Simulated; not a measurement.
# Cu2Ir4S8, r2SCAN: a self-consistent calculation at fixed positions

Program: an electronic-structure code (development build), plane waves with its own PAW datasets. The cell matches entry 9009941 of the Crystallography Open Database, at 1.027 times its volume per atom.

## Input

Lengths are in Å, energies in eV and positions fractional. Keys for the starting density, mixing and convergence are left out.

```yaml
crystal:
  lattice:
    - [0.0, 4.96825426, 4.96825426]
    - [4.96825426, 0.0, 4.96825426]
    - [4.96825426, 4.96825426, 0.0]
  atoms:
    - { symbol: Cu, position: [0.0, 0.0, 0.0] }
    - { symbol: Cu, position: [0.25, 0.25, 0.25] }
    - { symbol: Ir, position: [0.625, 0.625, 0.625] }
    - { symbol: Ir, position: [0.125, 0.625, 0.625] }
    - { symbol: Ir, position: [0.625, 0.625, 0.125] }
    - { symbol: Ir, position: [0.625, 0.125, 0.625] }
    - { symbol: S, position: [0.385, 0.385, 0.385] }
    - { symbol: S, position: [0.405, 0.865, 0.865] }
    - { symbol: S, position: [0.385, 0.385, 0.845] }
    - { symbol: S, position: [0.865, 0.405, 0.865] }
    - { symbol: S, position: [0.845, 0.385, 0.385] }
    - { symbol: S, position: [0.865, 0.865, 0.865] }
    - { symbol: S, position: [0.385, 0.845, 0.385] }
    - { symbol: S, position: [0.865, 0.865, 0.405] }
kpoints:
  mp_grid: { grid: [3, 3, 3], shift: [0.0, 0.0, 0.0] }
magnetization:
  spin_polarized: false
scf:
  occupations: { method: fermi_dirac }
  lower_state_search: "off"
hamiltonian:
  pseudopotentials: { kind: paw }
  xc: r2scan
basis:
  ecutwfc: 500
```

## Result

- Free energy: -68310.9003 eV per cell, -4879.3500 eV per atom (its zero depends on the PAW datasets)
- Energy extrapolated to zero smearing: -68310.7812 eV per cell
- Valence electrons: 154
- k-points at the start of the run: 4
- Spin: not polarised

Electrons near each atom are the smooth valence density's integral over a sphere (radii in Å: Cu 1.40, Ir 1.40, S 1.32). The spheres may overlap, only waves up to 11 Å⁻¹ are summed, and the values aren't ionic charges.

| Atom | Electrons |
|---|---|
| Cu 1 | 18.69 |
| Cu 2 | 18.69 |
| Ir 3 | 16.24 |
| Ir 4 | 16.24 |
| Ir 5 | 16.24 |
| Ir 6 | 16.24 |
| S 7 | 5.55 |
| S 8 | 5.55 |
| S 9 | 5.55 |
| S 10 | 5.55 |
| S 11 | 5.55 |
| S 12 | 5.55 |
| S 13 | 5.55 |
| S 14 | 5.55 |

Long-wave Fourier components of the smooth valence density, as its integral over the cell times exp(-iG·r), in electrons:

| h k l | d, Å | Re | Im |
|---|---|---|---|
| 0 0 1 | 5.737 | -5.53 | 5.53 |
| 0 1 0 | 5.737 | -5.53 | 5.53 |
| 1 0 0 | 5.737 | -5.53 | 5.53 |
| 1 1 1 | 5.737 | -5.53 | -5.53 |
| 0 1 -1 | 3.513 | 31.4 | 0.00 |
| 1 0 -1 | 3.513 | 31.4 | 0.00 |
| 1 1 2 | 3.513 | 31.4 | 0.00 |
| 1 2 1 | 3.513 | 31.4 | 0.00 |
| 1 -1 0 | 3.513 | 31.4 | 0.00 |
| 2 1 1 | 3.513 | 31.4 | 0.00 |
| 0 1 2 | 2.996 | 28.1 | 28.1 |
| 0 2 1 | 2.996 | 28.1 | 28.1 |
| 1 0 2 | 2.996 | 28.1 | 28.1 |
| 1 1 -1 | 2.996 | 28.1 | -28.1 |

This state isn't known to be the ground state.
